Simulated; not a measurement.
# GaNiF6, PBE: a self-consistent calculation at fixed positions

Program: an electronic-structure code (development build), plane waves with its own PAW datasets. The cell is a known structure type with other elements put in, then strained and with its atoms displaced. It was generated, and needn't be a real material.

## Input

Lengths are in Å, energies in eV and positions fractional. Keys for the starting density, mixing and convergence are left out.

```yaml
crystal:
  lattice:
    - [2.438879, 4.251952, 0.004153]
    - [-2.460479, 4.264423, -0.021974]
    - [0.030602, -2.848004, 4.368094]
  atoms:
    - { symbol: Ga, position: [0.454427, 0.534007, 0.491732] }
    - { symbol: Ni, position: [0.952571, 0.036789, 0.002655] }
    - { symbol: F, position: [0.240611, 0.598592, 0.738029] }
    - { symbol: F, position: [0.913551, 0.200968, 0.77701] }
    - { symbol: F, position: [0.608361, 0.911504, 0.76893] }
    - { symbol: F, position: [0.7559, 0.408907, 0.237348] }
    - { symbol: F, position: [0.127015, 0.749756, 0.216664] }
    - { symbol: F, position: [0.385465, 0.085841, 0.192555] }
kpoints:
  mp_grid: { grid: [5, 5, 4], shift: [0.0, 0.0, 0.5] }
magnetization:
  spin_polarized: true
scf:
  occupations: { method: fermi_dirac }
hamiltonian:
  pseudopotentials: { kind: paw }
  xc: pbe
basis:
  ecutwfc: 420
```

## Result

- Free energy: -14470.7165 eV per cell, -1808.8396 eV per atom (its zero depends on the PAW datasets)
- Energy extrapolated to zero smearing: -14470.6936 eV per cell
- Valence electrons: 73
- k-points at the start of the run: 50
- Spin: collinear
- Total spin moment of the cell: about 1.0 μB

Electrons near each atom are the smooth valence density's integral over a sphere (radii in Å: Ga 1.40, Ni 1.38, F 0.96). The spheres may overlap, only waves up to 11 Å⁻¹ are summed, and the values aren't ionic charges. The spin moments are the program's own, from other spheres that don't overlap.

| Atom | Electrons | Spin moment, μB |
|---|---|---|
| Ga 1 | 12.53 | 0.01 |
| Ni 2 | 19.78 | 0.72 |
| F 3 | 6.71 | 0.03 |
| F 4 | 6.79 | -0.01 |
| F 5 | 6.76 | 0.04 |
| F 6 | 6.76 | 0.08 |
| F 7 | 6.77 | 0.00 |
| F 8 | 6.67 | 0.04 |

Long-wave Fourier components of the smooth valence density, as its integral over the cell times exp(-iG·r), in electrons:

| h k l | d, Å | Re | Im |
|---|---|---|---|
| 0 0 1 | 4.362 | 10.2 | -0.41 |
| 1 1 -1 | 4.054 | 7.70 | 0.09 |
| 1 0 0 | 4.040 | 5.22 | 0.06 |
| 0 1 0 | 4.034 | 6.78 | -0.64 |
| 0 1 -1 | 3.586 | 27.1 | -8.67 |
| 1 1 0 | 3.562 | 26.8 | 1.53 |
| 1 0 -1 | 3.545 | 25.0 | 5.59 |
| 1 1 -2 | 2.599 | 15.3 | -0.04 |
| 1 0 1 | 2.599 | 17.0 | 6.44 |
| 0 1 1 | 2.580 | 21.2 | -3.35 |
| 1 2 -1 | 2.462 | 1.41 | -3.84 |
| 2 1 -1 | 2.451 | 9.76 | 7.55 |
| 1 -1 0 | 2.450 | 4.06 | 11.0 |
| 0 1 -2 | 2.241 | 2.18 | -0.69 |

This state isn't known to be the ground state.
